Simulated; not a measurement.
# Si4Cu4Nb5Ba2Ni2Dy4N10, a composed functional: a self-consistent calculation at fixed positions

Program: an electronic-structure code (development build), plane waves with its own PAW datasets. The cell is a stack of two films. It was generated, and needn't be a real material.

## Input

Lengths are in Å, energies in eV and positions fractional. Keys for the starting density, mixing and convergence are left out.

```yaml
crystal:
  lattice:
    - [7.02132, -0.116709, 0.013932]
    - [1.029886, -3.60646, -0.069419]
    - [0.035435, 0.358951, 18.507213]
  atoms:
    - { symbol: Si, position: [0.248636, 0.124265, 0.039401] }
    - { symbol: Si, position: [0.367102, 0.059864, 0.244647] }
    - { symbol: Si, position: [0.867734, 0.318122, 0.292768] }
    - { symbol: Si, position: [0.741745, 0.376123, 0.086308] }
    - { symbol: Cu, position: [0.723661, 0.899968, 0.362524] }
    - { symbol: Cu, position: [0.568741, 0.971641, 0.038091] }
    - { symbol: Cu, position: [0.371203, 0.057053, 0.380848] }
    - { symbol: Cu, position: [0.524784, 0.483257, 0.295103] }
    - { symbol: Nb, position: [0.110414, 0.69836, 0.298484] }
    - { symbol: Nb, position: [0.73714, 0.896203, 0.192875] }
    - { symbol: Nb, position: [0.998011, 0.74027, 0.027919] }
    - { symbol: Nb, position: [0.379206, 0.546132, 0.137978] }
    - { symbol: Nb, position: [0.064609, 0.21996, 0.165991] }
    - { symbol: Ba, position: [0.945004, 0.729503, 0.642829] }
    - { symbol: Ba, position: [0.353364, 0.538467, 0.926208] }
    - { symbol: Ni, position: [0.726157, 0.343817, 0.503231] }
    - { symbol: Ni, position: [0.144573, 0.123695, 0.778642] }
    - { symbol: Dy, position: [0.406967, 0.992735, 0.564081] }
    - { symbol: Dy, position: [0.825113, 0.799514, 0.83869] }
    - { symbol: Dy, position: [0.065304, 0.685385, 0.44823] }
    - { symbol: Dy, position: [0.468897, 0.475991, 0.727736] }
    - { symbol: "N", position: [0.287573, 0.082185, 0.674292] }
    - { symbol: "N", position: [0.696209, 0.859249, 0.957515] }
    - { symbol: "N", position: [0.065712, 0.162275, 0.526366] }
    - { symbol: "N", position: [0.482148, 0.952659, 0.808747] }
    - { symbol: "N", position: [0.606252, 0.406376, 0.610164] }
    - { symbol: "N", position: [0.01103, 0.198984, 0.890607] }
    - { symbol: "N", position: [0.396831, 0.502237, 0.476499] }
    - { symbol: "N", position: [0.817078, 0.305536, 0.759402] }
    - { symbol: "N", position: [0.736136, 0.840109, 0.502662] }
    - { symbol: "N", position: [0.15121, 0.634828, 0.784739] }
kpoints:
  mp_grid: { grid: [3, 5, 1], shift: [0.5, 0.5, 0.0] }
magnetization:
  spin_polarized: false
scf:
  occupations: { method: fermi_dirac, width: 0.0669 }
  lower_state_search: "off"
hamiltonian:
  pseudopotentials: { kind: paw }
  xc:
    exchange: { pbe: { weight: 1.0, kappa: 0.51, mu: 0.1177 } }
    correlation: pbe
basis:
  ecutwfc: 420
```

## Result

- Free energy: -120113.7385 eV per cell, -3874.6367 eV per atom (its zero depends on the PAW datasets)
- Energy extrapolated to zero smearing: -120113.0743 eV per cell
- Valence electrons: 343
- k-points at the start of the run: 8
- Spin: not polarised

Electrons near each atom are the smooth valence density's integral over a sphere (radii in Å: Si 1.40, Cu 1.40, Nb 1.40, Ba 1.40, Ni 1.38, Dy 1.40, N 1.02). The spheres may overlap, only waves up to 11 Å⁻¹ are summed, and the values aren't ionic charges.

| Atom | Electrons |
|---|---|
| Si 1 | 3.98 |
| Si 2 | 3.81 |
| Si 3 | 3.84 |
| Si 4 | 3.63 |
| Cu 5 | 18.62 |
| Cu 6 | 19.70 |
| Cu 7 | 18.47 |
| Cu 8 | 18.98 |
| Nb 9 | 11.47 |
| Nb 10 | 11.32 |
| Nb 11 | 11.28 |
| Nb 12 | 11.36 |
| Nb 13 | 11.50 |
| Ba 14 | 7.37 |
| Ba 15 | 7.51 |
| Ni 16 | 18.05 |
| Ni 17 | 18.14 |
| Dy 18 | 18.08 |
| Dy 19 | 18.06 |
| Dy 20 | 18.15 |
| Dy 21 | 18.07 |
| N 22 | 4.64 |
| N 23 | 4.74 |
| N 24 | 4.60 |
| N 25 | 4.56 |
| N 26 | 4.57 |
| N 27 | 4.43 |
| N 28 | 4.52 |
| N 29 | 4.58 |
| N 30 | 4.72 |
| N 31 | 4.77 |

Long-wave Fourier components of the smooth valence density, as its integral over the cell times exp(-iG·r), in electrons:

| h k l | d, Å | Re | Im |
|---|---|---|---|
| 0 0 1 | 18.496 | -29.2 | -13.2 |
| 0 0 2 | 9.248 | -7.54 | 24.6 |
| 1 0 0 | 6.719 | -27.1 | 4.42 |
| 1 0 1 | 6.345 | 21.8 | 16.5 |
| 1 0 -1 | 6.285 | 2.60 | -8.44 |
| 0 0 3 | 6.165 | -11.4 | -36.3 |
| 1 0 2 | 5.475 | -10.0 | 30.0 |
| 1 0 -2 | 5.398 | 7.41 | 1.94 |
| 0 0 4 | 4.624 | 24.3 | -40.8 |
| 1 0 3 | 4.577 | -54.2 | -11.3 |
| 1 0 -3 | 4.509 | -24.0 | -0.12 |
| 1 0 4 | 3.836 | 11.6 | 22.6 |
| 1 0 -4 | 3.783 | -13.7 | -18.4 |
| 0 0 5 | 3.699 | 7.23 | 21.2 |

This state isn't known to be the ground state.
